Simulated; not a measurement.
# I4S4Ag4, a composed functional: a self-consistent calculation at fixed positions

Program: an electronic-structure code (development build), plane waves with its own PAW datasets. The cell is a known structure type with other elements put in, at an estimated volume. It was generated, and needn't be a real material.

## Input

Lengths are in Å, energies in eV and positions fractional. Keys for the starting density, mixing and convergence are left out.

```yaml
crystal:
  lattice:
    - [8.039613, 0.0, 0.0]
    - [0.0, 4.812677, 0.0]
    - [0.0, 0.0, 8.779911]
  atoms:
    - { symbol: I, position: [0.0177, 0.25, 0.6959] }
    - { symbol: I, position: [0.4823, 0.75, 0.1959] }
    - { symbol: I, position: [0.5177, 0.25, 0.8041] }
    - { symbol: I, position: [0.9823, 0.75, 0.3041] }
    - { symbol: S, position: [0.2595, 0.25, 0.3905] }
    - { symbol: S, position: [0.2405, 0.75, 0.8905] }
    - { symbol: S, position: [0.7595, 0.25, 0.1095] }
    - { symbol: S, position: [0.7405, 0.75, 0.6095] }
    - { symbol: Ag, position: [0.1454, 0.25, 0.0647] }
    - { symbol: Ag, position: [0.3546, 0.75, 0.5647] }
    - { symbol: Ag, position: [0.6454, 0.25, 0.4353] }
    - { symbol: Ag, position: [0.8546, 0.75, 0.9353] }
kpoints:
  mp_grid: { grid: [3, 4, 2], shift: [0.0, 0.0, 0.5] }
magnetization:
  spin_polarized: false
scf:
  occupations: { method: fermi_dirac }
  lower_state_search: "off"
hamiltonian:
  pseudopotentials: { kind: paw }
  xc: { exchange: r2scan, correlation: pbesol }
basis:
  ecutwfc: 500
```

## Result

- Free energy: -64227.7749 eV per cell, -5352.3146 eV per atom (its zero depends on the PAW datasets)
- Energy extrapolated to zero smearing: -64227.5427 eV per cell
- Valence electrons: 168
- k-points at the start of the run: 6
- Spin: not polarised

Electrons near each atom are the smooth valence density's integral over a sphere (radii in Å: I 1.40, S 1.32, Ag 1.40). The spheres may overlap, only waves up to 11 Å⁻¹ are summed, and the values aren't ionic charges.

| Atom | Electrons |
|---|---|
| I 1 | 14.92 |
| I 2 | 14.92 |
| I 3 | 14.92 |
| I 4 | 14.92 |
| S 5 | 4.95 |
| S 6 | 4.95 |
| S 7 | 4.95 |
| S 8 | 4.95 |
| Ag 9 | 17.73 |
| Ag 10 | 17.73 |
| Ag 11 | 17.73 |
| Ag 12 | 17.73 |

Long-wave Fourier components of the smooth valence density, as its integral over the cell times exp(-iG·r), in electrons:

| h k l | d, Å | Re | Im |
|---|---|---|---|
| 1 0 1 | 5.929 | 19.5 | 0.00 |
| 1 0 -1 | 5.929 | 19.5 | 0.00 |
| 0 0 2 | 4.390 | 5.16 | 0.00 |
| 0 1 1 | 4.220 | 13.9 | 0.00 |
| 0 1 -1 | 4.220 | -13.9 | 0.00 |
| 2 0 0 | 4.020 | 18.2 | 0.00 |
| 1 0 2 | 3.853 | -22.8 | 0.00 |
| 1 0 -2 | 3.853 | 22.8 | 0.00 |
| 1 1 1 | 3.737 | -29.3 | 0.00 |
| 1 1 -1 | 3.737 | -29.3 | 0.00 |
| 1 -1 1 | 3.737 | 29.3 | 0.00 |
| 1 -1 -1 | 3.737 | 29.3 | 0.00 |
| 2 0 1 | 3.655 | -11.1 | 0.00 |
| 2 0 -1 | 3.655 | 11.1 | 0.00 |

This state isn't known to be the ground state.
